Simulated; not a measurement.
# TeCe2O2, a composed functional +U: a self-consistent calculation at fixed positions

Program: an electronic-structure code (development build), plane waves with its own PAW datasets. The cell is strained, with displaced atoms. It was generated, and needn't be a real material.

## Input

Lengths are in Å, energies in eV and positions fractional. Keys for the starting density, mixing and convergence are left out.

```yaml
crystal:
  lattice:
    - [0.040269, 3.92283, -0.148694]
    - [4.176504, 0.040269, -0.095643]
    - [2.259987, 2.217239, -6.604993]
  atoms:
    - { symbol: Te, position: [0.002583, 0.990871, 0.014062] }
    - { symbol: Ce, position: [0.350852, 0.318007, 0.318661] }
    - { symbol: Ce, position: [0.622754, 0.6353, 0.702709] }
    - { symbol: O, position: [0.237254, 0.746074, 0.489356] }
    - { symbol: O, position: [0.760209, 0.227726, 0.484611] }
kpoints:
  mp_grid: { grid: [5, 5, 3], shift: [0.5, 0.0, 0.0] }
magnetization:
  spin_polarized: false
scf:
  occupations: { method: fermi_dirac }
hamiltonian:
  pseudopotentials: { kind: paw }
  xc:
    exchange: { pbe: { weight: 1.0, kappa: 1.186, mu: 0.2055 } }
    correlation: pbesol
  hubbard:
    projectors: all-electron-ortho-atomic
    sites: [{ species: Te, l: p, u_eff: 2.95 }]
basis:
  ecutwfc: 420
```

## Result

- Free energy: -21282.7603 eV per cell, -4256.5521 eV per atom (its zero depends on the PAW datasets)
- Energy extrapolated to zero smearing: -21282.4893 eV per cell
- Valence electrons: 52
- k-points at the start of the run: 38
- Spin: not polarised

Electrons near each atom are the smooth valence density's integral over a sphere (radii in Å: Te 1.40, Ce 1.40, O 0.95). The spheres may overlap, only waves up to 11 Å⁻¹ are summed, and the values aren't ionic charges.

| Atom | Electrons |
|---|---|
| Te 1 | 14.29 |
| Ce 2 | 9.46 |
| Ce 3 | 9.32 |
| O 4 | 5.70 |
| O 5 | 5.72 |

Eigenvalues of the Hubbard occupation matrices (for one spin):

- Te 1 5p: 0.78 0.79 0.79

Long-wave Fourier components of the smooth valence density, as the integral over the cell of the density times exp(-iG·r), in electrons:

| h k l | d, Å | Re | Im |
|---|---|---|---|
| 0 0 1 | 6.464 | -4.01 | -1.76 |
| 0 1 1 | 4.024 | 3.06 | -1.13 |
| 0 1 0 | 3.920 | 5.11 | -0.35 |
| 1 0 1 | 3.825 | 4.76 | -1.34 |
| 1 0 0 | 3.672 | 3.83 | -0.86 |
| 0 0 2 | 3.232 | 11.6 | 0.84 |
| 0 1 2 | 3.068 | 19.7 | -0.83 |
| 1 0 2 | 3.010 | 19.0 | -2.23 |
| 0 1 -1 | 2.932 | 17.3 | 3.18 |
| 1 1 1 | 2.880 | 8.81 | -0.56 |
| 1 -1 0 | 2.830 | 8.50 | -0.54 |
| 1 0 -1 | 2.797 | 15.6 | 1.83 |
| 1 1 2 | 2.718 | 13.4 | 0.68 |
| 1 -1 1 | 2.615 | 12.8 | -0.79 |

This state isn't known to be the ground state. Spin polarisation was switched off, and a magnetic state may lie much lower.
